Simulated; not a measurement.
# CeGe2Cr2C, PBE: a self-consistent calculation at fixed positions

Program: an electronic-structure code (development build), plane waves with its own PAW datasets. The cell is a known structure type with other elements put in, at an estimated volume. It was generated, and needn't be a real material.

## Input

Lengths are in Å, energies in eV and positions fractional. Keys for the starting density, mixing and convergence are left out.

```yaml
crystal:
  lattice:
    - [4.117243, 0.0, 0.0]
    - [0.0, 4.117243, 0.0]
    - [0.0, 0.0, 5.422985]
  atoms:
    - { symbol: Ce, position: [0.0, 0.0, 0.0] }
    - { symbol: Ge, position: [0.5, 0.5, 0.224] }
    - { symbol: Ge, position: [0.5, 0.5, 0.776] }
    - { symbol: Cr, position: [0.0, 0.5, 0.5] }
    - { symbol: Cr, position: [0.5, 0.0, 0.5] }
    - { symbol: C, position: [0.0, 0.0, 0.5] }
kpoints:
  mp_grid: { grid: [5, 5, 4], shift: [0.5, 0.5, 0.5] }
magnetization:
  spin_polarized: false
scf:
  occupations: { method: fermi_dirac }
  lower_state_search: "off"
hamiltonian:
  pseudopotentials: { kind: paw }
  xc: pbe
basis:
  ecutwfc: 420
```

## Result

- Free energy: -22174.2311 eV per cell, -3695.7052 eV per atom (its zero depends on the PAW datasets)
- Energy extrapolated to zero smearing: -22174.1115 eV per cell
- Valence electrons: 72
- k-points at the start of the run: 12
- Spin: not polarised

Electrons near each atom are the smooth valence density's integral over a sphere (radii in Å: Ce 1.40, Ge 1.40, Cr 1.40, C 1.06). The spheres may overlap, only waves up to 11 Å⁻¹ are summed, and the values aren't ionic charges.

| Atom | Electrons |
|---|---|
| Ce 1 | 9.41 |
| Ge 2 | 13.25 |
| Ge 3 | 13.25 |
| Cr 4 | 13.81 |
| Cr 5 | 13.81 |
| C 6 | 3.76 |

Long-wave Fourier components of the smooth valence density, as its integral over the cell times exp(-iG·r), in electrons:

| h k l | d, Å | Re | Im |
|---|---|---|---|
| 0 0 1 | 5.423 | -15.2 | 0.00 |
| 0 1 0 | 4.117 | -12.5 | 0.00 |
| 1 0 0 | 4.117 | -12.5 | 0.00 |
| 0 1 1 | 3.279 | -0.61 | 0.00 |
| 0 1 -1 | 3.279 | -0.61 | 0.00 |
| 1 0 1 | 3.279 | -0.61 | 0.00 |
| 1 0 -1 | 3.279 | -0.61 | 0.00 |
| 1 1 0 | 2.911 | 7.16 | 0.00 |
| 1 -1 0 | 2.911 | 7.16 | 0.00 |
| 0 0 2 | 2.712 | 5.89 | 0.00 |
| 1 1 1 | 2.565 | 20.9 | 0.00 |
| 1 1 -1 | 2.565 | 20.9 | 0.00 |
| 1 -1 1 | 2.565 | 20.9 | 0.00 |
| 1 -1 -1 | 2.565 | 20.9 | 0.00 |

This state isn't known to be the ground state.
